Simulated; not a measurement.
# Li2S2Rb2, LDA with spin-orbit coupling: a self-consistent calculation at fixed positions

Program: an electronic-structure code (development build), plane waves with its own PAW datasets. The cell is strained, with displaced atoms. It was generated, and needn't be a real material.

## Input

Lengths are in Å, energies in eV and positions fractional. Keys for the starting density, mixing and convergence are left out.

```yaml
crystal:
  lattice:
    - [4.427153, 0.061504, 0.038875]
    - [0.061504, 4.449075, 0.028299]
    - [0.063752, 0.046407, 7.300152]
  atoms:
    - { symbol: Li, position: [0.004212, 0.010627, 0.00142] }
    - { symbol: Li, position: [0.496044, 0.497902, 0.008221] }
    - { symbol: S, position: [0.99415, 0.479714, 0.186337] }
    - { symbol: S, position: [0.495395, 0.014669, 0.809316] }
    - { symbol: Rb, position: [0.998016, 0.512777, 0.659772] }
    - { symbol: Rb, position: [0.501443, 0.006358, 0.340153] }
kpoints:
  mp_grid: { grid: [4, 4, 3], shift: [0.0, 0.5, 0.0] }
magnetization:
  noncollinear: true
  spin_orbit: true
scf:
  occupations: { method: fermi_dirac }
hamiltonian:
  pseudopotentials: { kind: paw_fr }
  xc: lda
basis:
  ecutwfc: 420
```

## Result

- Free energy: -8492.3920 eV per cell, -1415.3987 eV per atom (its zero depends on the PAW datasets)
- Energy extrapolated to zero smearing: -8492.3920 eV per cell
- Valence electrons: 36
- k-points at the start of the run: 24
- Spin: spinor wavefunctions, with every site's spin moment under 0.01 μB

Electrons near each atom are the smooth valence density's integral over a sphere (radii in Å: Li 1.40, S 1.32, Rb 1.40). The spheres may overlap, only waves up to 11 Å⁻¹ are summed, and the values aren't ionic charges.

| Atom | Electrons |
|---|---|
| Li 1 | 2.70 |
| Li 2 | 2.69 |
| S 3 | 5.27 |
| S 4 | 5.25 |
| Rb 5 | 7.47 |
| Rb 6 | 7.48 |

Long-wave Fourier components of the smooth valence density, as the integral over the cell of the density times exp(-iG·r), in electrons:

| h k l | d, Å | Re | Im |
|---|---|---|---|
| 0 0 1 | 7.299 | 1.22 | -0.09 |
| 0 1 0 | 4.447 | 0.02 | -0.91 |
| 1 0 0 | 4.425 | 0.00 | 0.05 |
| 0 1 1 | 3.819 | -0.77 | -2.57 |
| 1 0 1 | 3.813 | 0.31 | 1.96 |
| 0 1 -1 | 3.777 | 0.57 | 1.37 |
| 1 0 -1 | 3.756 | -0.12 | -2.28 |
| 0 0 2 | 3.649 | -5.54 | -0.39 |
| 1 1 0 | 3.181 | -11.1 | 0.11 |
| 1 -1 0 | 3.095 | -10.5 | -0.52 |
| 1 1 1 | 2.939 | 5.52 | -0.61 |
| 1 1 -1 | 2.894 | 6.67 | -0.30 |
| 1 -1 1 | 2.853 | 6.71 | 0.23 |
| 1 -1 -1 | 2.846 | 5.33 | 0.44 |

This state isn't known to be the ground state.
